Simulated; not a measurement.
# Ti4O6, a composed functional: a self-consistent calculation at fixed positions

Program: an electronic-structure code (development build), plane waves with its own PAW datasets. The cell is strained, with displaced atoms. It was generated, and needn't be a real material.

## Input

Lengths are in Å, energies in eV and positions fractional. Keys for the starting density, mixing and convergence are left out.

```yaml
crystal:
  lattice:
    - [5.26124747, -0.02849274, -0.05781114]
    - [2.85471255, 4.52391807, -0.11264621]
    - [2.8248643, 1.5139802, 4.1149168]
  atoms:
    - { symbol: Ti, position: [0.12658663, 0.08009909, 0.10004678] }
    - { symbol: Ti, position: [0.4163915, 0.38752139, 0.39690032] }
    - { symbol: Ti, position: [0.90878076, 0.91123714, 0.89239231] }
    - { symbol: Ti, position: [0.6083679, 0.6052888, 0.58741751] }
    - { symbol: O, position: [0.71408762, 0.79759134, 0.24668575] }
    - { symbol: O, position: [0.24648212, 0.69131904, 0.82898347] }
    - { symbol: O, position: [0.8248801, 0.24764832, 0.70794226] }
    - { symbol: O, position: [0.31436215, 0.20285287, 0.74437211] }
    - { symbol: O, position: [0.77438887, 0.29263597, 0.20252353] }
    - { symbol: O, position: [0.19426463, 0.74623171, 0.30539547] }
kpoints:
  mp_grid: { grid: [3, 3, 3], shift: [0, 0, 0] }
magnetization:
  spin_polarized: false
scf:
  occupations: { method: fermi_dirac }
hamiltonian:
  pseudopotentials: { kind: paw }
  xc:
    exchange: pbe
    correlation: pbe
    exx: { coeff: 0.338, omega: 0.172 }
basis:
  ecutwfc: 420
```

## Result

The hybrid ran on the mesh above. Its free energy and density were then corrected to a 4×4×4 mesh, by adding the change that a PBE run showed between the two meshes.

- Free energy: -13382.0855 eV per cell, -1338.2085 eV per atom (its zero depends on the PAW datasets)
- Valence electrons: 84
- k-points at the start of the run: 14
- Spin: not polarised

Electrons near each atom are the smooth valence density's integral over a sphere (radii in Å: Ti 1.40, O 0.95). The spheres may overlap, only waves up to 11 Å⁻¹ are summed, and the values aren't ionic charges.

| Atom | Electrons |
|---|---|
| Ti 1 | 15.87 |
| Ti 2 | 15.52 |
| Ti 3 | 16.22 |
| Ti 4 | 15.20 |
| O 5 | 6.55 |
| O 6 | 6.42 |
| O 7 | 6.44 |
| O 8 | 6.52 |
| O 9 | 6.44 |
| O 10 | 6.42 |

Long-wave Fourier components of the smooth valence density, as its integral over the cell times exp(-iG·r), in electrons:

| h k l | d, Å | Re | Im |
|---|---|---|---|
| 1 1 1 | 4.362 | 1.25 | 0.20 |
| 0 1 0 | 4.287 | 1.33 | -0.07 |
| 1 0 0 | 4.175 | 1.00 | -0.42 |
| 0 0 1 | 4.172 | 0.28 | -0.65 |
| 1 1 0 | 3.711 | 19.2 | -0.35 |
| 1 0 1 | 3.673 | 19.2 | -1.66 |
| 0 1 1 | 3.650 | 20.4 | 1.18 |
| 1 2 1 | 2.674 | -28.4 | 0.65 |
| 2 1 1 | 2.628 | -27.7 | 3.47 |
| 1 1 2 | 2.605 | -27.9 | 2.34 |
| 0 1 -1 | 2.594 | 16.5 | 0.40 |
| 1 -1 0 | 2.574 | 16.9 | -2.14 |
| 1 0 -1 | 2.536 | 16.8 | -2.79 |
| 2 2 1 | 2.277 | 0.96 | 0.83 |

This state isn't known to be the ground state.
